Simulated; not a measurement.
# PbCsBr3, r2SCAN: a self-consistent calculation at fixed positions

Program: an electronic-structure code (development build), plane waves with its own PAW datasets. The cell matches entry 1533063 of the Crystallography Open Database, at 0.909 times its volume per atom.

## Input

Lengths are in Å, energies in eV and positions fractional. Keys for the starting density, mixing and convergence are left out.

```yaml
crystal:
  lattice:
    - [5.686336, 0.0, 0.0]
    - [0.0, 5.686336, 0.0]
    - [0.0, 0.0, 5.686336]
  atoms:
    - { symbol: Pb, position: [0.5, 0.5, 0.5] }
    - { symbol: Cs, position: [0.0, 0.0, 0.0] }
    - { symbol: Br, position: [0.0, 0.5, 0.5] }
    - { symbol: Br, position: [0.5, 0.0, 0.5] }
    - { symbol: Br, position: [0.5, 0.5, 0.0] }
kpoints:
  mp_grid: { grid: [3, 3, 3], shift: [0.5, 0.5, 0.5] }
magnetization:
  spin_polarized: false
scf:
  occupations: { method: fermi_dirac }
  lower_state_search: "off"
hamiltonian:
  pseudopotentials: { kind: paw }
  xc: r2scan
basis:
  ecutwfc: 500
```

## Result

- Free energy: -25992.3333 eV per cell, -5198.4667 eV per atom (its zero depends on the PAW datasets)
- Energy extrapolated to zero smearing: -25992.3332 eV per cell
- Valence electrons: 44
- k-points at the start of the run: 4
- Spin: not polarised

Electrons near each atom are the smooth valence density's integral over a sphere (radii in Å: Pb 1.40, Cs 1.40, Br 1.40). The spheres may overlap, only waves up to 11 Å⁻¹ are summed, and the values aren't ionic charges.

| Atom | Electrons |
|---|---|
| Pb 1 | 11.93 |
| Cs 2 | 6.66 |
| Br 3 | 6.15 |
| Br 4 | 6.15 |
| Br 5 | 6.15 |

Long-wave Fourier components of the smooth valence density, as its integral over the cell times exp(-iG·r), in electrons:

| h k l | d, Å | Re | Im |
|---|---|---|---|
| 0 0 1 | 5.686 | -10.5 | 0.00 |
| 0 1 0 | 5.686 | -10.5 | 0.00 |
| 1 0 0 | 5.686 | -10.5 | 0.00 |
| 0 1 1 | 4.021 | 9.72 | 0.00 |
| 0 1 -1 | 4.021 | 9.72 | 0.00 |
| 1 0 1 | 4.021 | 9.72 | 0.00 |
| 1 0 -1 | 4.021 | 9.72 | 0.00 |
| 1 1 0 | 4.021 | 9.72 | 0.00 |
| 1 -1 0 | 4.021 | 9.72 | 0.00 |
| 1 1 1 | 3.283 | 5.53 | 0.00 |
| 1 1 -1 | 3.283 | 5.53 | 0.00 |
| 1 -1 1 | 3.283 | 5.53 | 0.00 |
| 1 -1 -1 | 3.283 | 5.53 | 0.00 |
| 0 0 2 | 2.843 | 17.5 | 0.00 |

This state isn't known to be the ground state.
